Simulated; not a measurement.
# Bi4O10Ga2, PBE: a self-consistent calculation at fixed positions

Program: an electronic-structure code (development build), plane waves with its own PAW datasets. The cell is a known structure type with other elements put in, at an estimated volume. It was generated, and needn't be a real material.

## Input

Lengths are in Å, energies in eV and positions fractional. Keys for the starting density, mixing and convergence are left out.

```yaml
crystal:
  lattice:
    - [0.0, 5.520095, 0.0]
    - [7.87214, -2.760048, 0.0]
    - [0.0, 0.0, -5.402518]
  atoms:
    - { symbol: Bi, position: [0.38585, 0.33554, 0.75] }
    - { symbol: Bi, position: [0.61415, 0.66446, 0.25] }
    - { symbol: Bi, position: [0.05031, 0.66446, 0.75] }
    - { symbol: Bi, position: [0.94969, 0.33554, 0.25] }
    - { symbol: O, position: [0.579, 0.0, 0.471] }
    - { symbol: O, position: [0.421, 0.0, 0.971] }
    - { symbol: O, position: [0.2638, 0.1916, 0.334] }
    - { symbol: O, position: [0.7362, 0.8084, 0.834] }
    - { symbol: O, position: [0.0722, 0.8084, 0.334] }
    - { symbol: O, position: [0.9278, 0.1916, 0.834] }
    - { symbol: Ga, position: [0.6862, 0.0, 0.7874] }
    - { symbol: Ga, position: [0.3138, 0.0, 0.2874] }
    - { symbol: O, position: [0.735, 0.506, 0.525] }
    - { symbol: O, position: [0.265, 0.494, 0.025] }
    - { symbol: O, position: [0.229, 0.494, 0.525] }
    - { symbol: O, position: [0.771, 0.506, 0.025] }
kpoints:
  mp_grid: { grid: [4, 3, 4], shift: [0.5, 0.0, 0.5] }
magnetization:
  spin_polarized: false
scf:
  occupations: { method: fermi_dirac, width: 0.0567 }
  lower_state_search: "off"
hamiltonian:
  pseudopotentials: { kind: paw }
  xc: pbe
basis:
  ecutwfc: 420
```

## Result

- Free energy: -62820.0452 eV per cell, -3926.2528 eV per atom (its zero depends on the PAW datasets)
- Energy extrapolated to zero smearing: -62819.9632 eV per cell
- Valence electrons: 146
- k-points at the start of the run: 12
- Spin: not polarised

Electrons near each atom are the smooth valence density's integral over a sphere (radii in Å: Bi 1.40, O 0.95, Ga 1.40). The spheres may overlap, only waves up to 11 Å⁻¹ are summed, and the values aren't ionic charges.

| Atom | Electrons |
|---|---|
| Bi 1 | 12.64 |
| Bi 2 | 12.64 |
| Bi 3 | 12.64 |
| Bi 4 | 12.64 |
| O 5 | 5.73 |
| O 6 | 5.73 |
| O 7 | 5.67 |
| O 8 | 5.67 |
| O 9 | 5.67 |
| O 10 | 5.67 |
| Ga 11 | 14.27 |
| Ga 12 | 14.27 |
| O 13 | 5.67 |
| O 14 | 5.67 |
| O 15 | 5.67 |
| O 16 | 5.67 |

Long-wave Fourier components of the smooth valence density, as its integral over the cell times exp(-iG·r), in electrons:

| h k l | d, Å | Re | Im |
|---|---|---|---|
| 0 1 0 | 7.872 | -6.15 | 0.00 |
| 1 0 0 | 5.209 | -4.44 | 0.00 |
| 1 -1 0 | 5.209 | -4.44 | 0.00 |
| 0 2 0 | 3.936 | 16.9 | 0.00 |
| 1 1 0 | 3.804 | -27.8 | 0.00 |
| 1 -2 0 | 3.804 | -27.8 | 0.00 |
| 1 0 1 | 3.750 | -11.1 | 6.74 |
| 1 0 -1 | 3.750 | 11.1 | 6.74 |
| 1 -1 1 | 3.750 | -11.1 | 6.74 |
| 1 -1 -1 | 3.750 | 11.1 | 6.74 |
| 1 1 1 | 3.110 | -44.1 | -2.14 |
| 1 1 -1 | 3.110 | 44.1 | -2.14 |
| 1 -2 1 | 3.110 | -44.1 | -2.14 |
| 1 -2 -1 | 3.110 | 44.1 | -2.14 |

This state isn't known to be the ground state.
